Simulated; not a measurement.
# Au3RbSe2, PBE: a self-consistent calculation at fixed positions

Program: an electronic-structure code (development build), plane waves with its own PAW datasets. The cell is strained, with displaced atoms. It was generated, and needn't be a real material.

## Input

Lengths are in Å, energies in eV and positions fractional. Keys for the starting density, mixing and convergence are left out.

```yaml
crystal:
  lattice:
    - [6.053849, -0.004139, -0.163469]
    - [-3.030509, 5.187393, 0.174962]
    - [-0.139719, 0.092009, 5.300138]
  atoms:
    - { symbol: Au, position: [0.495142, 0.002727, 0.002939] }
    - { symbol: Au, position: [0.001328, 0.478546, 0.013] }
    - { symbol: Au, position: [0.491024, 0.47869, 0.008771] }
    - { symbol: Rb, position: [0.991379, 0.991152, 0.483072] }
    - { symbol: Se, position: [0.656545, 0.324099, 0.340921] }
    - { symbol: Se, position: [0.35257, 0.667503, 0.691824] }
kpoints:
  mp_grid: { grid: [4, 4, 4], shift: [0.0, 0.0, 0.0] }
magnetization:
  spin_polarized: false
scf:
  occupations: { method: fermi_dirac, width: 0.0109 }
  lower_state_search: "off"
hamiltonian:
  pseudopotentials: { kind: paw }
  xc: pbe
basis:
  ecutwfc: 420
```

## Result

- Free energy: -53655.8061 eV per cell, -8942.6343 eV per atom (its zero depends on the PAW datasets)
- Energy extrapolated to zero smearing: -53655.8061 eV per cell
- Valence electrons: 98
- k-points at the start of the run: 36
- Spin: not polarised

Electrons near each atom are the smooth valence density's integral over a sphere (radii in Å: Au 1.40, Rb 1.40, Se 1.40). The spheres may overlap, only waves up to 11 Å⁻¹ are summed, and the values aren't ionic charges.

| Atom | Electrons |
|---|---|
| Au 1 | 17.90 |
| Au 2 | 17.83 |
| Au 3 | 18.04 |
| Rb 4 | 7.45 |
| Se 5 | 15.22 |
| Se 6 | 15.26 |

Long-wave Fourier components of the smooth valence density, as the integral over the cell of the density times exp(-iG·r), in electrons:

| h k l | d, Å | Re | Im |
|---|---|---|---|
| 0 0 1 | 5.292 | 29.0 | -1.93 |
| 1 0 0 | 5.224 | -25.4 | -0.70 |
| 1 -1 0 | 5.223 | -21.7 | 0.96 |
| 0 1 0 | 5.183 | -22.2 | -4.54 |
| 1 -1 -1 | 3.842 | 5.53 | 1.40 |
| 1 0 -1 | 3.771 | -30.5 | -1.78 |
| 0 1 1 | 3.770 | -33.0 | -2.09 |
| 1 0 1 | 3.666 | 5.06 | -5.40 |
| 0 1 -1 | 3.639 | 5.89 | -2.07 |
| 1 -1 1 | 3.604 | -32.4 | 2.55 |
| 2 -1 0 | 3.024 | 13.9 | 1.38 |
| 1 1 0 | 3.000 | 13.7 | 0.98 |
| 1 -2 0 | 3.000 | 13.8 | -3.51 |
| 2 -1 -1 | 2.688 | -25.9 | 1.37 |

This state isn't known to be the ground state.
